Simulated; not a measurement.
# Cr2O2Br, BLYP: a self-consistent calculation at fixed positions

Program: an electronic-structure code (development build), plane waves with its own PAW datasets. The cell is a crystal's, with a point defect. It was generated, and needn't be a real material.

## Input

Lengths are in Å, energies in eV and positions fractional. Keys for the starting density, mixing and convergence are left out.

```yaml
crystal:
  lattice:
    - [3.925843, 0.001264, -0.129361]
    - [0.001057, 3.356207, -0.016508]
    - [-0.279953, -0.0427, 8.522763]
  atoms:
    - { symbol: Cr, position: [0.259023, 0.269454, 0.094809] }
    - { symbol: Cr, position: [0.741757, 0.762088, 0.891966] }
    - { symbol: O, position: [0.263444, 0.762768, 0.960061] }
    - { symbol: O, position: [0.731148, 0.253435, 0.013484] }
    - { symbol: Br, position: [0.729858, 0.207136, 0.662951] }
kpoints:
  mp_grid: { grid: [5, 5, 2], shift: [0.0, 0.0, 0.5] }
magnetization:
  spin_polarized: false
scf:
  occupations: { method: fermi_dirac }
  lower_state_search: "off"
hamiltonian:
  pseudopotentials: { kind: paw }
  xc: blyp
basis:
  ecutwfc: 420
```

## Result

- Free energy: -10701.3971 eV per cell, -2140.2794 eV per atom (its zero depends on the PAW datasets)
- Energy extrapolated to zero smearing: -10701.1781 eV per cell
- Valence electrons: 47
- k-points at the start of the run: 25
- Spin: not polarised

Electrons near each atom are the smooth valence density's integral over a sphere (radii in Å: Cr 1.40, O 0.95, Br 1.40). The spheres may overlap, only waves up to 11 Å⁻¹ are summed, and the values aren't ionic charges.

| Atom | Electrons |
|---|---|
| Cr 1 | 13.33 |
| Cr 2 | 13.68 |
| O 3 | 5.68 |
| O 4 | 5.71 |
| Br 5 | 6.08 |

Long-wave Fourier components of the smooth valence density, as its integral over the cell times exp(-iG·r), in electrons:

| h k l | d, Å | Re | Im |
|---|---|---|---|
| 0 0 1 | 8.509 | 29.1 | 7.26 |
| 0 0 2 | 4.254 | 14.2 | -1.87 |
| 1 0 0 | 3.920 | -2.71 | 4.08 |
| 1 0 -1 | 3.652 | 12.2 | -1.89 |
| 1 0 1 | 3.474 | -15.0 | -2.67 |
| 0 1 0 | 3.356 | 0.76 | -3.35 |
| 0 1 -1 | 3.133 | 9.70 | -1.01 |
| 0 1 1 | 3.111 | -10.8 | 2.82 |
| 1 0 -2 | 2.982 | 11.3 | -2.64 |
| 0 0 3 | 2.836 | 3.99 | 1.12 |
| 1 0 2 | 2.793 | -13.0 | -1.99 |
| 0 1 -2 | 2.648 | 20.4 | -2.10 |
| 0 1 2 | 2.622 | -20.9 | 0.42 |
| 1 1 0 | 2.549 | -6.91 | 2.22 |

This state isn't known to be the ground state.
